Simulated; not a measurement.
# Mn2C2O6, PBE +U: a self-consistent calculation at fixed positions

Program: an electronic-structure code (development build), plane waves with its own PAW datasets. The cell matches entry 9007690 of the Crystallography Open Database, at 1.011 times its volume per atom.

## Input

Lengths are in Å, energies in eV and positions fractional. Keys for the starting density, mixing and convergence are left out.

```yaml
crystal:
  lattice:
    - [2.394778, 1.38262799, 5.23150595]
    - [-2.394778, 1.38262799, 5.23150595]
    - [0.0, -2.76525598, 5.23150595]
  atoms:
    - { symbol: Mn, position: [0.0, 0.0, 0.0] }
    - { symbol: Mn, position: [0.5, 0.5, 0.5] }
    - { symbol: C, position: [0.25, 0.25, 0.25] }
    - { symbol: C, position: [0.75, 0.75, 0.75] }
    - { symbol: O, position: [0.51975, 0.98025, 0.25] }
    - { symbol: O, position: [0.25, 0.51975, 0.98025] }
    - { symbol: O, position: [0.98025, 0.25, 0.51975] }
    - { symbol: O, position: [0.48025, 0.01975, 0.75] }
    - { symbol: O, position: [0.75, 0.48025, 0.01975] }
    - { symbol: O, position: [0.01975, 0.75, 0.48025] }
kpoints:
  mp_grid: { grid: [5, 5, 5], shift: [0.0, 0.0, 0.0] }
magnetization:
  spin_polarized: true
scf:
  occupations: { method: cold, width: 0.0151 }
hamiltonian:
  pseudopotentials: { kind: paw }
  xc: pbe
  hubbard:
    projectors: atomic
    sites: [{ species: Mn, l: d, u: 5.45, j: 0.87 }]
basis:
  ecutwfc: 420
```

## Result

- Free energy: -11701.7141 eV per cell, -1170.1714 eV per atom (its zero depends on the PAW datasets)
- Energy extrapolated to zero smearing: -11701.7141 eV per cell
- Valence electrons: 74
- k-points at the start of the run: 63 (the crystal's symmetry wasn't imposed)
- Spin: collinear
- Total spin moment of the cell: about 0.0 μB

Electrons near each atom are the smooth valence density's integral over a sphere (radii in Å: Mn 1.40, C 1.06, O 0.95). The spheres may overlap, only waves up to 11 Å⁻¹ are summed, and the values aren't ionic charges. The spin moments are the program's own, from other spheres that don't overlap.

| Atom | Electrons | Spin moment, μB |
|---|---|---|
| Mn 1 | 13.98 | -4.30 |
| Mn 2 | 13.98 | 4.30 |
| C 3 | 5.90 | 0.00 |
| C 4 | 5.90 | 0.00 |
| O 5 | 5.98 | 0.00 |
| O 6 | 5.98 | 0.00 |
| O 7 | 5.98 | 0.00 |
| O 8 | 5.98 | 0.00 |
| O 9 | 5.98 | 0.00 |
| O 10 | 5.98 | 0.00 |

Long-wave Fourier components of the smooth valence density, as its integral over the cell times exp(-iG·r), in electrons:

| h k l | d, Å | Re | Im |
|---|---|---|---|
| 1 1 0 | 3.667 | 10.4 | 0.00 |
| 0 1 1 | 3.667 | 10.4 | 0.00 |
| 1 0 1 | 3.667 | 10.4 | 0.00 |
| 1 1 2 | 2.850 | 30.2 | 0.00 |
| 1 2 1 | 2.850 | 30.2 | 0.00 |
| 2 1 1 | 2.850 | 30.2 | 0.00 |
| 2 2 2 | 2.616 | -8.92 | 0.00 |
| 0 1 -1 | 2.395 | 11.6 | 0.00 |
| 1 0 -1 | 2.395 | 11.6 | 0.00 |
| 1 -1 0 | 2.395 | 11.6 | 0.00 |
| 0 1 2 | 2.178 | -15.1 | 0.00 |
| 1 0 2 | 2.178 | 15.1 | 0.00 |
| 1 2 0 | 2.178 | -15.1 | 0.00 |
| 2 1 0 | 2.178 | 15.1 | 0.00 |

This state isn't known to be the ground state.
